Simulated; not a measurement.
# Pb2Tl3Zr2S8, a composed functional: a self-consistent calculation at fixed positions

Program: an electronic-structure code (development build), plane waves with its own PAW datasets. The cell is a crystal's, with a point defect. It was generated, and needn't be a real material.

## Input

Lengths are in Å, energies in eV and positions fractional. Keys for the starting density, mixing and convergence are left out.

```yaml
crystal:
  lattice:
    - [0.051633, 7.993143, 0.055815]
    - [7.582349, -3.947996, -0.098197]
    - [2.232298, -0.02947, -6.335693]
  atoms:
    - { symbol: Pb, position: [0.61292, 0.024197, 0.759741] }
    - { symbol: Pb, position: [0.382806, 0.009796, 0.238761] }
    - { symbol: Tl, position: [0.091107, 0.492625, 0.70045] }
    - { symbol: Tl, position: [0.411786, 0.580426, 0.202845] }
    - { symbol: Tl, position: [0.892701, 0.510726, 0.274552] }
    - { symbol: Zr, position: [0.094608, 0.951005, 0.802877] }
    - { symbol: Zr, position: [0.871029, 0.980285, 0.297876] }
    - { symbol: S, position: [0.205502, 0.194351, 0.005898] }
    - { symbol: S, position: [0.008975, 0.806413, 0.463016] }
    - { symbol: S, position: [0.784119, 0.834481, 0.016231] }
    - { symbol: S, position: [0.996732, 0.196522, 0.487942] }
    - { symbol: S, position: [0.449224, 0.179973, 0.561286] }
    - { symbol: S, position: [0.244618, 0.804818, 0.972304] }
    - { symbol: S, position: [0.543322, 0.770113, 0.488457] }
    - { symbol: S, position: [0.75869, 0.210644, 0.044468] }
kpoints:
  mp_grid: { grid: [3, 3, 3], shift: [0.0, 0.5, 0.0] }
magnetization:
  spin_polarized: false
scf:
  occupations: { method: fermi_dirac }
  lower_state_search: "off"
hamiltonian:
  pseudopotentials: { kind: paw }
  xc: { exchange: r2scan, correlation: pbesol }
basis:
  ecutwfc: 500
```

## Result

- Free energy: -73975.3230 eV per cell, -4931.6882 eV per atom (its zero depends on the PAW datasets)
- Energy extrapolated to zero smearing: -73975.2471 eV per cell
- Valence electrons: 139
- k-points at the start of the run: 14
- Spin: not polarised

Electrons near each atom are the smooth valence density's integral over a sphere (radii in Å: Pb 1.40, Tl 1.40, Zr 1.40, S 1.32). The spheres may overlap, only waves up to 11 Å⁻¹ are summed, and the values aren't ionic charges.

| Atom | Electrons |
|---|---|
| Pb 1 | 12.01 |
| Pb 2 | 11.92 |
| Tl 3 | 11.17 |
| Tl 4 | 11.22 |
| Tl 5 | 11.19 |
| Zr 6 | 10.08 |
| Zr 7 | 10.21 |
| S 8 | 5.33 |
| S 9 | 5.57 |
| S 10 | 5.54 |
| S 11 | 5.42 |
| S 12 | 5.40 |
| S 13 | 5.66 |
| S 14 | 5.37 |
| S 15 | 5.35 |

Long-wave Fourier components of the smooth valence density, as its integral over the cell times exp(-iG·r), in electrons:

| h k l | d, Å | Re | Im |
|---|---|---|---|
| 0 1 0 | 7.152 | 25.4 | 7.22 |
| 1 0 0 | 7.027 | 9.35 | -3.89 |
| 1 -1 0 | 6.928 | -12.8 | 5.85 |
| 0 0 1 | 6.314 | 0.15 | -12.2 |
| 0 1 1 | 5.820 | 11.3 | 9.35 |
| 1 -1 -1 | 5.143 | 4.56 | 7.00 |
| 1 0 1 | 5.108 | 1.22 | 2.12 |
| 1 0 -1 | 4.372 | -9.68 | -9.82 |
| 1 -1 1 | 4.302 | -1.69 | -10.0 |
| 1 1 0 | 4.125 | -7.56 | 4.23 |
| 0 1 -1 | 4.091 | -1.29 | -6.45 |
| 1 -2 0 | 4.065 | 8.25 | -16.1 |
| 1 1 1 | 4.024 | -5.35 | -8.03 |
| 1 -2 -1 | 4.003 | -7.55 | 0.65 |

This state isn't known to be the ground state.
